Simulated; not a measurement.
# Al6Ni4La2, r2SCAN: a self-consistent calculation at fixed positions

Program: an electronic-structure code (development build), plane waves with its own PAW datasets. The cell matches entry 2100793 of the Crystallography Open Database, at 1.009 times its volume per atom.

## Input

Lengths are in Å, energies in eV and positions fractional. Keys for the starting density, mixing and convergence are left out.

```yaml
crystal:
  lattice:
    - [5.101752, 3.928745, 0.0]
    - [5.101752, -3.928745, 0.0]
    - [0.0, 0.0, -5.152804]
  atoms:
    - { symbol: Al, position: [0.4758, 0.9178, 0.75] }
    - { symbol: Al, position: [0.5242, 0.0822, 0.25] }
    - { symbol: Al, position: [0.9178, 0.4758, 0.25] }
    - { symbol: Al, position: [0.0822, 0.5242, 0.75] }
    - { symbol: Ni, position: [0.2003, 0.2003, 0.0] }
    - { symbol: Ni, position: [0.7997, 0.7997, 0.5] }
    - { symbol: Ni, position: [0.7997, 0.7997, 0.0] }
    - { symbol: Ni, position: [0.2003, 0.2003, 0.5] }
    - { symbol: Al, position: [0.0601, 0.9399, 0.75] }
    - { symbol: Al, position: [0.9399, 0.0601, 0.25] }
    - { symbol: La, position: [0.6538, 0.3462, 0.75] }
    - { symbol: La, position: [0.3462, 0.6538, 0.25] }
kpoints:
  mp_grid: { grid: [3, 3, 4], shift: [0.0, 0.0, 0.0] }
magnetization:
  spin_polarized: false
scf:
  occupations: { method: fermi_dirac, width: 0.1415 }
  lower_state_search: "off"
hamiltonian:
  pseudopotentials: { kind: paw }
  xc: r2scan
basis:
  ecutwfc: 500
```

## Result

- Free energy: -39160.9349 eV per cell, -3263.4112 eV per atom (its zero depends on the PAW datasets)
- Energy extrapolated to zero smearing: -39160.7452 eV per cell
- Valence electrons: 112
- k-points at the start of the run: 12
- Spin: not polarised

Electrons near each atom are the smooth valence density's integral over a sphere (radii in Å: Al 1.40, Ni 1.38, La 1.40). The spheres may overlap, only waves up to 11 Å⁻¹ are summed, and the values aren't ionic charges.

| Atom | Electrons |
|---|---|
| Al 1 | 2.33 |
| Al 2 | 2.33 |
| Al 3 | 2.33 |
| Al 4 | 2.33 |
| Ni 5 | 17.94 |
| Ni 6 | 17.94 |
| Ni 7 | 17.94 |
| Ni 8 | 17.94 |
| Al 9 | 2.43 |
| Al 10 | 2.43 |
| La 11 | 8.18 |
| La 12 | 8.18 |

Long-wave Fourier components of the smooth valence density, as the integral over the cell of the density times exp(-iG·r), in electrons:

| h k l | d, Å | Re | Im |
|---|---|---|---|
| 0 1 0 | 6.226 | 14.5 | 0.00 |
| 1 0 0 | 6.226 | 14.5 | 0.00 |
| 1 1 0 | 5.102 | -40.0 | 0.00 |
| 0 1 1 | 3.970 | 7.22 | 0.00 |
| 0 1 -1 | 3.970 | -7.22 | 0.00 |
| 1 0 1 | 3.970 | -7.22 | 0.00 |
| 1 0 -1 | 3.970 | 7.22 | 0.00 |
| 1 -1 0 | 3.929 | 54.1 | 0.00 |
| 1 -1 1 | 3.124 | 7.80 | 0.00 |
| 1 -1 -1 | 3.124 | -7.80 | 0.00 |
| 1 2 0 | 3.121 | -48.0 | 0.00 |
| 2 1 0 | 3.121 | -48.0 | 0.00 |
| 0 2 0 | 3.113 | -45.6 | 0.00 |
| 2 0 0 | 3.113 | -45.6 | 0.00 |

This state isn't known to be the ground state. Spin polarisation was switched off, and a magnetic state may lie much lower.
